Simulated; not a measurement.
# H12Cs4Be4Sr4Mo2Mg2O12, r2SCAN: a self-consistent calculation at fixed positions

Program: an electronic-structure code (development build), plane waves with its own PAW datasets. The cell is a stack of two films. It was generated, and needn't be a real material.

## Input

Lengths are in Å, energies in eV and positions fractional. Keys for the starting density, mixing and convergence are left out.

```yaml
crystal:
  lattice:
    - [5.264766, 0.085465, -0.026434]
    - [0.075336, 5.802531, 0.016376]
    - [-0.11733, 0.067052, 24.10616]
  atoms:
    - { symbol: H, position: [0.980309, 0.902103, 0.042599] }
    - { symbol: H, position: [0.505042, 0.903204, 0.354964] }
    - { symbol: H, position: [0.831926, 0.407187, 0.266948] }
    - { symbol: H, position: [0.352582, 0.400479, 0.575707] }
    - { symbol: Cs, position: [0.194368, 0.405315, 0.086106] }
    - { symbol: Cs, position: [0.721455, 0.397818, 0.391179] }
    - { symbol: Cs, position: [0.622651, 0.906487, 0.225175] }
    - { symbol: Cs, position: [0.15309, 0.910784, 0.533547] }
    - { symbol: H, position: [0.688738, 0.1249, 0.098189] }
    - { symbol: H, position: [0.241504, 0.112645, 0.410667] }
    - { symbol: H, position: [0.125113, 0.611072, 0.207866] }
    - { symbol: H, position: [0.65317, 0.606039, 0.517933] }
    - { symbol: H, position: [0.127897, 0.214149, 0.20777] }
    - { symbol: H, position: [0.661505, 0.205452, 0.521113] }
    - { symbol: H, position: [0.677698, 0.714953, 0.100682] }
    - { symbol: H, position: [0.216105, 0.685896, 0.41098] }
    - { symbol: Be, position: [0.788223, 0.898086, 0.083343] }
    - { symbol: Be, position: [0.299967, 0.907188, 0.391916] }
    - { symbol: Be, position: [0.036985, 0.396625, 0.232876] }
    - { symbol: Be, position: [0.568627, 0.402898, 0.534098] }
    - { symbol: Sr, position: [0.093468, 0.995877, 0.772876] }
    - { symbol: Sr, position: [0.580604, 0.497777, 0.939987] }
    - { symbol: Sr, position: [0.569096, 0.503011, 0.76739] }
    - { symbol: Sr, position: [0.087035, 0.972736, 0.940773] }
    - { symbol: Mo, position: [0.078519, 0.499114, 0.691362] }
    - { symbol: Mo, position: [0.596424, 0.007615, 0.857023] }
    - { symbol: Mg, position: [0.581079, 0.989921, 0.690899] }
    - { symbol: Mg, position: [0.087954, 0.485946, 0.85287] }
    - { symbol: O, position: [0.312076, 0.240666, 0.688723] }
    - { symbol: O, position: [0.81361, 0.729395, 0.855035] }
    - { symbol: O, position: [0.856661, 0.74891, 0.690266] }
    - { symbol: O, position: [0.348243, 0.24131, 0.855175] }
    - { symbol: O, position: [0.31005, 0.757682, 0.678137] }
    - { symbol: O, position: [0.821296, 0.24586, 0.846668] }
    - { symbol: O, position: [0.850972, 0.228718, 0.696261] }
    - { symbol: O, position: [0.35273, 0.738185, 0.858852] }
    - { symbol: O, position: [0.122414, 0.533079, 0.766631] }
    - { symbol: O, position: [0.599627, 0.025042, 0.940704] }
    - { symbol: O, position: [0.552882, 0.947377, 0.773016] }
    - { symbol: O, position: [0.062428, 0.452384, 0.945444] }
kpoints:
  mp_grid: { grid: [4, 3, 1], shift: [0.0, 0.5, 0.5] }
magnetization:
  spin_polarized: false
scf:
  occupations: { method: gaussian, width: 0.0403 }
  lower_state_search: "off"
hamiltonian:
  pseudopotentials: { kind: paw }
  xc: r2scan
basis:
  ecutwfc: 500
```

## Result

- Free energy: -58161.8459 eV per cell, -1454.0461 eV per atom (its zero depends on the PAW datasets)
- Energy extrapolated to zero smearing: -58161.8459 eV per cell
- Valence electrons: 216
- k-points at the start of the run: 7
- Spin: not polarised

Electrons near each atom are the smooth valence density's integral over a sphere (radii in Å: H 0.66, Cs 1.40, Be 1.31, Sr 1.40, Mo 1.40, Mg 1.40, O 0.95). The spheres may overlap, only waves up to 11 Å⁻¹ are summed, and the values aren't ionic charges.

| Atom | Electrons |
|---|---|
| H 1 | 0.71 |
| H 2 | 0.71 |
| H 3 | 0.72 |
| H 4 | 0.66 |
| Cs 5 | 6.68 |
| Cs 6 | 6.68 |
| Cs 7 | 6.68 |
| Cs 8 | 6.68 |
| H 9 | 0.69 |
| H 10 | 0.74 |
| H 11 | 0.69 |
| H 12 | 0.73 |
| H 13 | 0.74 |
| H 14 | 0.76 |
| H 15 | 0.75 |
| H 16 | 0.69 |
| Be 17 | 2.29 |
| Be 18 | 2.31 |
| Be 19 | 2.33 |
| Be 20 | 2.36 |
| Sr 21 | 8.07 |
| Sr 22 | 8.00 |
| Sr 23 | 8.08 |
| Sr 24 | 7.99 |
| Mo 25 | 13.49 |
| Mo 26 | 13.45 |
| Mg 27 | 9.82 |
| Mg 28 | 9.89 |
| O 29 | 5.72 |
| O 30 | 5.74 |
| O 31 | 5.77 |
| O 32 | 5.80 |
| O 33 | 5.67 |
| O 34 | 5.78 |
| O 35 | 5.69 |
| O 36 | 5.72 |
| O 37 | 5.82 |
| O 38 | 5.65 |
| O 39 | 5.74 |
| O 40 | 5.57 |

Long-wave Fourier components of the smooth valence density, as its integral over the cell times exp(-iG·r), in electrons:

| h k l | d, Å | Re | Im |
|---|---|---|---|
| 0 0 1 | 24.105 | 34.7 | 98.7 |
| 0 0 2 | 12.053 | -44.3 | 33.4 |
| 0 0 3 | 8.035 | -7.68 | -6.82 |
| 0 0 4 | 6.026 | -8.43 | 29.3 |
| 0 1 0 | 5.801 | 0.55 | 0.54 |
| 0 1 1 | 5.647 | -3.01 | -2.10 |
| 0 1 -1 | 5.632 | 2.44 | -4.21 |
| 1 0 0 | 5.263 | -0.51 | -1.76 |
| 0 1 2 | 5.239 | 3.06 | -2.67 |
| 0 1 -2 | 5.215 | -4.13 | -5.49 |
| 1 0 -1 | 5.153 | -7.79 | 1.03 |
| 1 0 1 | 5.131 | 7.15 | 4.52 |
| 1 0 -2 | 4.841 | 13.4 | 6.01 |
| 0 0 5 | 4.821 | -33.7 | -8.99 |

This state isn't known to be the ground state.
